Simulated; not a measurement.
# Ir2V2, LDA: a self-consistent calculation at fixed positions

Program: an electronic-structure code (development build), plane waves with its own PAW datasets. The cell is strained, with displaced atoms. It was generated, and needn't be a real material.

## Input

Lengths are in Å, energies in eV and positions fractional. Keys for the starting density, mixing and convergence are left out.

```yaml
crystal:
  lattice:
    - [3.863202, 0.001778, -0.006437]
    - [0.001778, 3.811217, -0.008434]
    - [-0.006, -0.007862, 3.622818]
  atoms:
    - { symbol: Ir, position: [0.525292, 0.503841, 0.006281], spin: 1, spin_axis: [-0.00166, -0.00217, 1.0] }
    - { symbol: Ir, position: [0.98514, 0.031052, 0.107296], spin: -1, spin_axis: [-0.00166, -0.00217, 1.0] }
    - { symbol: V, position: [0.071245, 0.543679, 0.533204], spin: 2, spin_axis: [-0.00166, -0.00217, 1.0] }
    - { symbol: V, position: [0.434162, 0.051244, 0.528704], spin: -2, spin_axis: [-0.00166, -0.00217, 1.0] }
kpoints:
  mp_grid: { grid: [5, 5, 5], shift: [0.5, 0.5, 0.5] }
magnetization:
  noncollinear: true
  spin_orbit: false
scf:
  occupations: { method: cold, width: 0.0177 }
hamiltonian:
  pseudopotentials: { kind: paw }
  xc: lda
basis:
  ecutwfc: 420
```

## Result

- Free energy: -29048.4419 eV per cell, -7262.1105 eV per atom (its zero depends on the PAW datasets)
- Energy extrapolated to zero smearing: -29048.4419 eV per cell
- Valence electrons: 60
- k-points at the start of the run: 63
- Spin: spinor wavefunctions, with every site's spin moment under 0.01 μB

Electrons near each atom are the smooth valence density's integral over a sphere (radii in Å: Ir 1.40, V 1.40). The spheres may overlap, only waves up to 11 Å⁻¹ are summed, and the values aren't ionic charges.

| Atom | Electrons |
|---|---|
| Ir 1 | 16.36 |
| Ir 2 | 16.43 |
| V 3 | 12.94 |
| V 4 | 13.02 |

Long-wave Fourier components of the smooth valence density, as its integral over the cell times exp(-iG·r), in electrons:

| h k l | d, Å | Re | Im |
|---|---|---|---|
| 1 0 0 | 3.863 | -0.05 | -5.18 |
| 0 1 0 | 3.811 | -0.37 | -2.50 |
| 0 0 1 | 3.623 | 2.15 | -4.10 |
| 1 1 0 | 2.714 | 4.20 | 1.89 |
| 1 -1 0 | 2.712 | 4.11 | -2.54 |
| 1 0 -1 | 2.647 | -3.48 | 13.2 |
| 1 0 1 | 2.638 | 0.10 | 3.32 |
| 0 1 -1 | 2.631 | -0.93 | 4.47 |
| 0 1 1 | 2.620 | -2.98 | -5.91 |
| 1 1 -1 | 2.178 | 23.5 | 1.22 |
| 1 -1 1 | 2.172 | 23.5 | -2.63 |
| 1 -1 -1 | 2.170 | 20.2 | 9.88 |
| 1 1 1 | 2.167 | 20.8 | -11.5 |
| 2 0 0 | 1.932 | 17.3 | -0.91 |

This state isn't known to be the ground state.
